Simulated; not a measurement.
# BaTiB2O6Ge2Ag2Sr, a composed functional: a self-consistent calculation at fixed positions

Program: an electronic-structure code (development build), plane waves with its own PAW datasets. The cell is a stack of two films. It was generated, and needn't be a real material.

## Input

Lengths are in Å, energies in eV and positions fractional. Keys for the starting density, mixing and convergence are left out.

```yaml
crystal:
  lattice:
    - [4.765546, 0.033501, 0.090865]
    - [2.418894, 5.284037, -0.041228]
    - [0.201695, -0.178404, 10.054002]
  atoms:
    - { symbol: Ba, position: [0.313014, 0.42808, 0.285986] }
    - { symbol: Ti, position: [0.980638, 0.103265, 0.045749] }
    - { symbol: B, position: [0.990223, 0.114782, 0.425056] }
    - { symbol: B, position: [0.666543, 0.764774, 0.146225] }
    - { symbol: O, position: [0.295693, 0.917366, 0.415946] }
    - { symbol: O, position: [0.857802, 0.409927, 0.411802] }
    - { symbol: O, position: [0.792941, 0.975724, 0.426818] }
    - { symbol: O, position: [0.337732, 0.946075, 0.145256] }
    - { symbol: O, position: [0.796004, 0.436157, 0.146078] }
    - { symbol: O, position: [0.848509, 0.900091, 0.15211] }
    - { symbol: Ge, position: [0.137997, 0.387183, 0.900782] }
    - { symbol: Ge, position: [0.486167, 0.711817, 0.575681] }
    - { symbol: Ag, position: [0.081338, 0.46158, 0.625811] }
    - { symbol: Ag, position: [0.513314, 0.622491, 0.844314] }
    - { symbol: Sr, position: [0.80814, 0.037939, 0.7385] }
kpoints:
  mp_grid: { grid: [4, 4, 2], shift: [0.0, 0.0, 0.0] }
magnetization:
  spin_polarized: false
scf:
  occupations: { method: cold, width: 0.0804 }
  lower_state_search: "off"
hamiltonian:
  pseudopotentials: { kind: paw }
  xc: { exchange: b88, correlation: lda }
basis:
  ecutwfc: 420
```

## Result

- Free energy: -39957.0615 eV per cell, -2663.8041 eV per atom (its zero depends on the PAW datasets)
- Energy extrapolated to zero smearing: -39957.0620 eV per cell
- Valence electrons: 140
- k-points at the start of the run: 20
- Spin: not polarised

Electrons near each atom are the smooth valence density's integral over a sphere (radii in Å: Ba 1.40, Ti 1.40, B 1.15, O 0.95, Ge 1.40, Ag 1.40, Sr 1.40). The spheres may overlap, only waves up to 11 Å⁻¹ are summed, and the values aren't ionic charges.

| Atom | Electrons |
|---|---|
| Ba 1 | 7.37 |
| Ti 2 | 11.43 |
| B 3 | 4.19 |
| B 4 | 3.87 |
| O 5 | 5.80 |
| O 6 | 5.69 |
| O 7 | 5.70 |
| O 8 | 5.81 |
| O 9 | 5.67 |
| O 10 | 5.88 |
| Ge 11 | 12.87 |
| Ge 12 | 12.76 |
| Ag 13 | 18.06 |
| Ag 14 | 18.05 |
| Sr 15 | 8.03 |

Long-wave Fourier components of the smooth valence density, as its integral over the cell times exp(-iG·r), in electrons:

| h k l | d, Å | Re | Im |
|---|---|---|---|
| 0 0 1 | 10.044 | -1.09 | 13.1 |
| 0 1 0 | 5.264 | -18.9 | 4.98 |
| 0 0 2 | 5.022 | 4.13 | -4.57 |
| 0 1 -1 | 4.731 | 10.3 | 15.1 |
| 0 1 1 | 4.598 | -2.39 | -32.7 |
| 1 1 0 | 4.364 | -0.81 | -22.1 |
| 1 0 0 | 4.315 | 9.29 | -3.43 |
| 1 0 1 | 4.038 | 9.42 | -4.18 |
| 1 1 1 | 4.035 | 8.41 | -7.93 |
| 1 1 -1 | 3.971 | 5.64 | 1.84 |
| 1 0 -1 | 3.895 | -3.55 | 6.49 |
| 0 1 -2 | 3.698 | 1.62 | 4.22 |
| 0 1 2 | 3.573 | 11.2 | -8.82 |
| 1 0 2 | 3.357 | 13.2 | -15.6 |

This state isn't known to be the ground state.
